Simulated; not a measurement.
# Os4N8, PBE: a self-consistent calculation at fixed positions

Program: an electronic-structure code (development build), plane waves with its own PAW datasets. The cell is a known structure type with other elements put in, at an estimated volume. It was generated, and needn't be a real material.

## Input

Lengths are in Å, energies in eV and positions fractional. Keys for the starting density, mixing and convergence are left out.

```yaml
crystal:
  lattice:
    - [3.552118, 0.0, 0.0]
    - [0.0, 6.277492, 0.0]
    - [-1.775216, 0.0, 4.51127]
  atoms:
    - { symbol: Os, position: [0.3549, 0.34041, 0.19965] }
    - { symbol: Os, position: [0.6451, 0.84041, 0.30035] }
    - { symbol: Os, position: [0.6451, 0.65959, 0.80035] }
    - { symbol: Os, position: [0.3549, 0.15959, 0.69965] }
    - { symbol: "N", position: [0.194, 0.038, 0.0311] }
    - { symbol: "N", position: [0.806, 0.538, 0.4689] }
    - { symbol: "N", position: [0.806, 0.962, 0.9689] }
    - { symbol: "N", position: [0.194, 0.462, 0.5311] }
    - { symbol: "N", position: [0.259, 0.6381, 0.024] }
    - { symbol: "N", position: [0.741, 0.1381, 0.476] }
    - { symbol: "N", position: [0.741, 0.3619, 0.976] }
    - { symbol: "N", position: [0.259, 0.8619, 0.524] }
kpoints:
  mp_grid: { grid: [5, 3, 4], shift: [0.5, 0.5, 0.0] }
magnetization:
  spin_polarized: false
scf:
  occupations: { method: cold, width: 0.1558 }
  lower_state_search: "off"
hamiltonian:
  pseudopotentials: { kind: paw }
  xc: pbe
basis:
  ecutwfc: 420
```

## Result

- Free energy: -48599.8042 eV per cell, -4049.9837 eV per atom (its zero depends on the PAW datasets)
- Energy extrapolated to zero smearing: -48599.8020 eV per cell
- Valence electrons: 104
- k-points at the start of the run: 22
- Spin: not polarised

Electrons near each atom are the smooth valence density's integral over a sphere (radii in Å: Os 1.40, N 1.02). The spheres may overlap, only waves up to 11 Å⁻¹ are summed, and the values aren't ionic charges.

| Atom | Electrons |
|---|---|
| Os 1 | 15.80 |
| Os 2 | 15.80 |
| Os 3 | 15.80 |
| Os 4 | 15.80 |
| N 5 | 5.40 |
| N 6 | 5.40 |
| N 7 | 5.40 |
| N 8 | 5.40 |
| N 9 | 5.16 |
| N 10 | 5.16 |
| N 11 | 5.16 |
| N 12 | 5.16 |

Long-wave Fourier components of the smooth valence density, as its integral over the cell times exp(-iG·r), in electrons:

| h k l | d, Å | Re | Im |
|---|---|---|---|
| 0 1 1 | 3.663 | -2.61 | 0.00 |
| 0 1 -1 | 3.663 | -2.61 | 0.00 |
| 1 0 0 | 3.305 | -20.2 | 0.00 |
| 0 2 0 | 3.139 | -6.08 | 0.00 |
| 1 1 0 | 2.925 | -16.3 | 0.00 |
| 1 -1 0 | 2.925 | 16.3 | 0.00 |
| 1 1 -1 | 2.924 | -4.91 | 0.00 |
| 1 -1 -1 | 2.924 | -4.91 | 0.00 |
| 0 2 1 | 2.576 | 23.3 | 0.00 |
| 0 2 -1 | 2.576 | -23.3 | 0.00 |
| 1 0 -2 | 2.295 | 33.7 | 0.00 |
| 1 2 0 | 2.276 | 9.49 | 0.00 |
| 1 -2 0 | 2.276 | 9.49 | 0.00 |
| 1 2 -1 | 2.276 | 5.33 | 0.00 |

This state isn't known to be the ground state.
